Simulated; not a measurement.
# As6Pr, PBE: a self-consistent calculation at fixed positions

Program: an electronic-structure code (development build), plane waves with its own PAW datasets. The system is an isolated atom, molecule or cluster in a periodic box.

## Input

Lengths are in Å, energies in eV and positions fractional. Keys for the starting density, mixing and convergence are left out.

```yaml
crystal:
  lattice:
    - [17.61348, 0.0, 0.0]
    - [0.0, 17.61348, 0.0]
    - [0.0, 0.0, 17.61348]
  atoms:
    - { symbol: As, position: [0.5, 0.5, 0.331070728] }
    - { symbol: As, position: [0.5, 0.331070728, 0.5] }
    - { symbol: As, position: [0.668929272, 0.5, 0.5] }
    - { symbol: As, position: [0.331070728, 0.5, 0.5] }
    - { symbol: As, position: [0.5, 0.668929272, 0.5] }
    - { symbol: As, position: [0.5, 0.5, 0.668929272] }
    - { symbol: Pr, position: [0.5, 0.5, 0.5] }
kpoints:
  mp_grid: { grid: [1, 1, 1], shift: [0.0, 0.0, 0.0] }
magnetization:
  spin_polarized: false
scf:
  occupations: { method: fermi_dirac, width: 0.0618 }
  lower_state_search: "off"
hamiltonian:
  pseudopotentials: { kind: paw }
  xc: pbe
basis:
  ecutwfc: 420
```

## Result

- Free energy: -36057.3832 eV per cell, -5151.0547 eV per atom (its zero depends on the PAW datasets)
- Energy extrapolated to zero smearing: -36057.1289 eV per cell
- Valence electrons: 103
- k-points at the start of the run: 1
- Spin: not polarised

Electrons near each atom are the smooth valence density's integral over a sphere (radii in Å: As 1.40, Pr 1.40). The spheres may overlap, only waves up to 11 Å⁻¹ are summed, and the values aren't ionic charges.

| Atom | Electrons |
|---|---|
| As 1 | 13.51 |
| As 2 | 13.51 |
| As 3 | 13.51 |
| As 4 | 13.51 |
| As 5 | 13.51 |
| As 6 | 13.51 |
| Pr 7 | 10.39 |

Long-wave Fourier components of the smooth valence density, as its integral over the cell times exp(-iG·r), in electrons:

| h k l | d, Å | Re | Im |
|---|---|---|---|
| 0 0 1 | 17.613 | -86.1 | 0.00 |
| 0 1 0 | 17.613 | -86.1 | 0.00 |
| 1 0 0 | 17.613 | -86.1 | 0.00 |
| 0 1 1 | 12.455 | 69.7 | 0.00 |
| 0 1 -1 | 12.455 | 69.7 | 0.00 |
| 1 0 1 | 12.455 | 69.7 | 0.00 |
| 1 0 -1 | 12.455 | 69.7 | 0.00 |
| 1 1 0 | 12.455 | 69.7 | 0.00 |
| 1 -1 0 | 12.455 | 69.7 | 0.00 |
| 1 1 1 | 10.169 | -53.9 | 0.00 |
| 1 1 -1 | 10.169 | -53.9 | 0.00 |
| 1 -1 1 | 10.169 | -53.9 | 0.00 |
| 1 -1 -1 | 10.169 | -53.9 | 0.00 |
| 0 0 2 | 8.807 | 53.3 | 0.00 |

This state isn't known to be the ground state.
